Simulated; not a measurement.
# Cd2Na6F16, a composed functional: a self-consistent calculation at fixed positions

Program: an electronic-structure code (development build), plane waves with its own PAW datasets. The cell is a slab in vacuum. It was generated, and needn't be a real material.

## Input

Lengths are in Å, energies in eV and positions fractional. Keys for the starting density, mixing and convergence are left out.

```yaml
crystal:
  lattice:
    - [5.660391, 0.0, 0.0]
    - [-0.063794, 5.683069, 0.0]
    - [0.0, 0.0, 21.265373]
  atoms:
    - { symbol: Cd, position: [0.435699, 0.45092, 0.234106] }
    - { symbol: Cd, position: [0.930371, 0.93751, 0.499839] }
    - { symbol: Na, position: [0.948884, 0.439929, 0.101824] }
    - { symbol: Na, position: [0.432819, 0.945236, 0.366978] }
    - { symbol: Na, position: [0.442104, 0.944677, 0.103454] }
    - { symbol: Na, position: [0.940284, 0.444158, 0.369402] }
    - { symbol: F, position: [0.680984, 0.68372, 0.174402] }
    - { symbol: F, position: [0.167137, 0.168498, 0.439483] }
    - { symbol: F, position: [0.678235, 0.202312, 0.175253] }
    - { symbol: F, position: [0.177516, 0.704775, 0.439425] }
    - { symbol: F, position: [0.211536, 0.199653, 0.174889] }
    - { symbol: F, position: [0.695085, 0.703453, 0.440805] }
    - { symbol: F, position: [0.206742, 0.679542, 0.176729] }
    - { symbol: F, position: [0.701296, 0.17529, 0.439645] }
    - { symbol: F, position: [0.71405, 0.177909, 0.030152] }
    - { symbol: F, position: [0.212453, 0.675524, 0.293845] }
    - { symbol: F, position: [0.707533, 0.715116, 0.033653] }
    - { symbol: F, position: [0.195737, 0.2065, 0.294387] }
    - { symbol: F, position: [0.190904, 0.702338, 0.030094] }
    - { symbol: F, position: [0.684788, 0.217807, 0.292695] }
    - { symbol: F, position: [0.18158, 0.181552, 0.029171] }
    - { symbol: F, position: [0.671127, 0.686983, 0.294137] }
    - { symbol: Na, position: [0.936355, 0.940356, 0.23457] }
    - { symbol: Na, position: [0.441223, 0.438609, 0.49875] }
kpoints:
  mp_grid: { grid: [3, 3, 1], shift: [0.5, 0.5, 0.0] }
magnetization:
  spin_polarized: false
scf:
  occupations: { method: fermi_dirac, width: 0.0287 }
  lower_state_search: "off"
hamiltonian:
  pseudopotentials: { kind: paw }
  xc: { exchange: { rpbe: 0.25, slater: 0.75 }, correlation: lda }
basis:
  ecutwfc: 420
```

## Result

- Free energy: -37981.1706 eV per cell, -1582.5488 eV per atom (its zero depends on the PAW datasets)
- Energy extrapolated to zero smearing: -37981.0752 eV per cell
- Valence electrons: 206
- k-points at the start of the run: 5
- Spin: not polarised

Electrons near each atom are the smooth valence density's integral over a sphere (radii in Å: Cd 1.40, Na 1.40, F 0.96). The spheres may overlap, only waves up to 11 Å⁻¹ are summed, and the values aren't ionic charges.

| Atom | Electrons |
|---|---|
| Cd 1 | 18.57 |
| Cd 2 | 18.49 |
| Na 3 | 8.20 |
| Na 4 | 8.21 |
| Na 5 | 8.21 |
| Na 6 | 8.20 |
| F 7 | 6.53 |
| F 8 | 6.60 |
| F 9 | 6.52 |
| F 10 | 6.60 |
| F 11 | 6.53 |
| F 12 | 6.61 |
| F 13 | 6.54 |
| F 14 | 6.61 |
| F 15 | 6.36 |
| F 16 | 6.55 |
| F 17 | 6.36 |
| F 18 | 6.53 |
| F 19 | 6.37 |
| F 20 | 6.52 |
| F 21 | 6.36 |
| F 22 | 6.54 |
| Na 23 | 8.27 |
| Na 24 | 8.18 |

Long-wave Fourier components of the smooth valence density, as its integral over the cell times exp(-iG·r), in electrons:

| h k l | d, Å | Re | Im |
|---|---|---|---|
| 0 0 1 | 21.265 | -16.9 | -120 |
| 0 0 2 | 10.633 | 9.74 | -3.24 |
| 0 0 3 | 7.088 | -22.8 | -17.4 |
| 0 1 0 | 5.683 | 0.54 | 1.49 |
| 1 0 0 | 5.660 | -0.41 | 0.00 |
| 0 1 1 | 5.490 | -12.7 | 6.87 |
| 0 1 -1 | 5.490 | -6.47 | -15.5 |
| 1 0 1 | 5.470 | -14.8 | 6.26 |
| 1 0 -1 | 5.470 | -4.54 | -16.6 |
| 0 0 4 | 5.316 | 43.6 | 9.38 |
| 0 1 2 | 5.012 | 22.7 | 10.4 |
| 0 1 -2 | 5.012 | 24.0 | 5.53 |
| 1 0 2 | 4.996 | 22.0 | 13.6 |
| 1 0 -2 | 4.996 | 23.3 | 6.96 |

This state isn't known to be the ground state.
